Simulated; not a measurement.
# Ge2O6Li4, PBE: a self-consistent calculation at fixed positions

Program: an electronic-structure code (development build), plane waves with its own PAW datasets. The cell matches entry 8103600 of the Crystallography Open Database, at 1.037 times its volume per atom.

## Input

Lengths are in Å, energies in eV and positions fractional. Keys for the starting density, mixing and convergence are left out.

```yaml
crystal:
  lattice:
    - [0.0, 5.547822, 0.0]
    - [4.875727, -2.773911, 0.0]
    - [0.0, 0.0, -4.902044]
  atoms:
    - { symbol: Ge, position: [0.1782, 0.0, 0.5] }
    - { symbol: Ge, position: [0.8218, 0.0, 0.0] }
    - { symbol: O, position: [0.1315, 0.0, 0.1297] }
    - { symbol: O, position: [0.8685, 0.0, 0.6297] }
    - { symbol: Li, position: [0.5198, 0.3516, 0.9847] }
    - { symbol: Li, position: [0.4802, 0.6484, 0.4847] }
    - { symbol: Li, position: [0.1682, 0.6484, 0.9847] }
    - { symbol: Li, position: [0.8318, 0.3516, 0.4847] }
    - { symbol: O, position: [0.4695, 0.3044, 0.5914] }
    - { symbol: O, position: [0.5305, 0.6956, 0.0914] }
    - { symbol: O, position: [0.1651, 0.6956, 0.5914] }
    - { symbol: O, position: [0.8349, 0.3044, 0.0914] }
kpoints:
  mp_grid: { grid: [4, 4, 4], shift: [0.0, 0.0, 0.5] }
magnetization:
  spin_polarized: false
scf:
  occupations: { method: fermi_dirac }
  lower_state_search: "off"
hamiltonian:
  pseudopotentials: { kind: paw }
  xc: pbe
basis:
  ecutwfc: 420
```

## Result

- Free energy: -12822.1117 eV per cell, -1068.5093 eV per atom (its zero depends on the PAW datasets)
- Energy extrapolated to zero smearing: -12822.1117 eV per cell
- Valence electrons: 76
- k-points at the start of the run: 14
- Spin: not polarised

Electrons near each atom are the smooth valence density's integral over a sphere (radii in Å: Ge 1.40, O 0.95, Li 1.40). The spheres may overlap, only waves up to 11 Å⁻¹ are summed, and the values aren't ionic charges.

| Atom | Electrons |
|---|---|
| Ge 1 | 14.80 |
| Ge 2 | 14.80 |
| O 3 | 5.77 |
| O 4 | 5.77 |
| Li 5 | 3.47 |
| Li 6 | 3.47 |
| Li 7 | 3.47 |
| Li 8 | 3.47 |
| O 9 | 5.77 |
| O 10 | 5.77 |
| O 11 | 5.77 |
| O 12 | 5.77 |

Long-wave Fourier components of the smooth valence density, as its integral over the cell times exp(-iG·r), in electrons:

| h k l | d, Å | Re | Im |
|---|---|---|---|
| 0 1 0 | 4.876 | 21.0 | 0.00 |
| 1 0 0 | 4.822 | 9.85 | 0.00 |
| 1 -1 0 | 4.822 | 9.85 | 0.00 |
| 1 0 1 | 3.438 | 0.75 | 19.1 |
| 1 0 -1 | 3.438 | -0.75 | 19.1 |
| 1 -1 1 | 3.438 | 0.75 | 19.1 |
| 1 -1 -1 | 3.438 | -0.75 | 19.1 |
| 1 1 0 | 2.805 | 24.7 | 0.00 |
| 1 -2 0 | 2.805 | 24.7 | 0.00 |
| 2 -1 0 | 2.774 | -26.3 | 0.00 |
| 0 0 2 | 2.451 | 29.4 | -20.6 |
| 0 2 0 | 2.438 | 10.3 | 0.00 |
| 1 1 1 | 2.434 | -12.0 | 5.38 |
| 1 1 -1 | 2.434 | 12.0 | 5.38 |

This state isn't known to be the ground state.
